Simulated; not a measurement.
# O6Co2Ba2, PBEsol: a self-consistent calculation at fixed positions

Program: an electronic-structure code (development build), plane waves with its own PAW datasets. The cell is disordered. It was generated, and needn't be a real material.

## Input

Lengths are in Å, energies in eV and positions fractional. Keys for the starting density, mixing and convergence are left out.

```yaml
crystal:
  lattice:
    - [4.695699, 0.26385, 0.274431]
    - [0.017194, 5.879985, 0.027392]
    - [0.751439, 0.554114, 4.860819]
  atoms:
    - { symbol: O, position: [0.277397, 0.705876, 0.503622] }
    - { symbol: O, position: [0.927303, 0.558924, 0.728741] }
    - { symbol: O, position: [0.845083, 0.7304, 0.272795] }
    - { symbol: Co, position: [0.697728, 0.41199, 0.36491] }
    - { symbol: Co, position: [0.399527, 0.991978, 0.248496] }
    - { symbol: Ba, position: [0.374757, 0.45011, 0.930514] }
    - { symbol: Ba, position: [0.739589, 0.971894, 0.681524] }
    - { symbol: O, position: [0.997629, 0.980552, 0.168153] }
    - { symbol: O, position: [0.074857, 0.528761, 0.402102] }
    - { symbol: O, position: [0.220552, 0.858461, 0.791692] }
kpoints:
  mp_grid: { grid: [4, 3, 4], shift: [0.0, 0.5, 0.0] }
magnetization:
  spin_polarized: true
scf:
  occupations: { method: gaussian, width: 0.0759 }
hamiltonian:
  pseudopotentials: { kind: paw }
  xc: pbesol
basis:
  ecutwfc: 420
```

## Result

- Free energy: -25258.9388 eV per cell, -2525.8939 eV per atom (its zero depends on the PAW datasets)
- Energy extrapolated to zero smearing: -25258.9270 eV per cell
- Valence electrons: 90
- k-points at the start of the run: 26
- Spin: collinear
- Total spin moment of the cell: about 3.3 μB

Electrons near each atom are the smooth valence density's integral over a sphere (radii in Å: O 0.95, Co 1.39, Ba 1.40). The spheres may overlap, only waves up to 11 Å⁻¹ are summed, and the values aren't ionic charges. The spin moments are the program's own, from other spheres that don't overlap.

| Atom | Electrons | Spin moment, μB |
|---|---|---|
| O 1 | 5.55 | 0.07 |
| O 2 | 5.53 | -0.03 |
| O 3 | 5.52 | -0.11 |
| Co 4 | 16.54 | 1.44 |
| Co 5 | 16.43 | 1.70 |
| Ba 6 | 7.53 | 0.00 |
| Ba 7 | 7.56 | 0.00 |
| O 8 | 5.48 | 0.04 |
| O 9 | 5.56 | -0.10 |
| O 10 | 5.52 | 0.09 |

Long-wave Fourier components of the smooth valence density, as its integral over the cell times exp(-iG·r), in electrons:

| h k l | d, Å | Re | Im |
|---|---|---|---|
| 0 1 0 | 5.836 | -1.15 | 10.4 |
| 0 0 1 | 4.806 | -13.6 | -19.8 |
| 1 0 0 | 4.598 | -3.70 | 1.12 |
| 0 1 1 | 3.922 | 5.78 | -6.95 |
| 1 0 1 | 3.737 | 3.15 | -0.79 |
| 1 1 0 | 3.675 | 1.98 | -5.06 |
| 1 -1 0 | 3.552 | -16.5 | -21.5 |
| 0 1 -1 | 3.530 | 15.5 | 3.36 |
| 1 1 1 | 3.320 | -14.8 | 8.01 |
| 1 0 -1 | 3.021 | -4.52 | -16.0 |
| 1 -1 1 | 2.999 | -3.16 | 8.60 |
| 0 2 0 | 2.918 | 26.2 | 13.0 |
| 1 -1 -1 | 2.733 | 26.3 | 1.10 |
| 1 1 -1 | 2.636 | 8.17 | -0.45 |

This state isn't known to be the ground state.
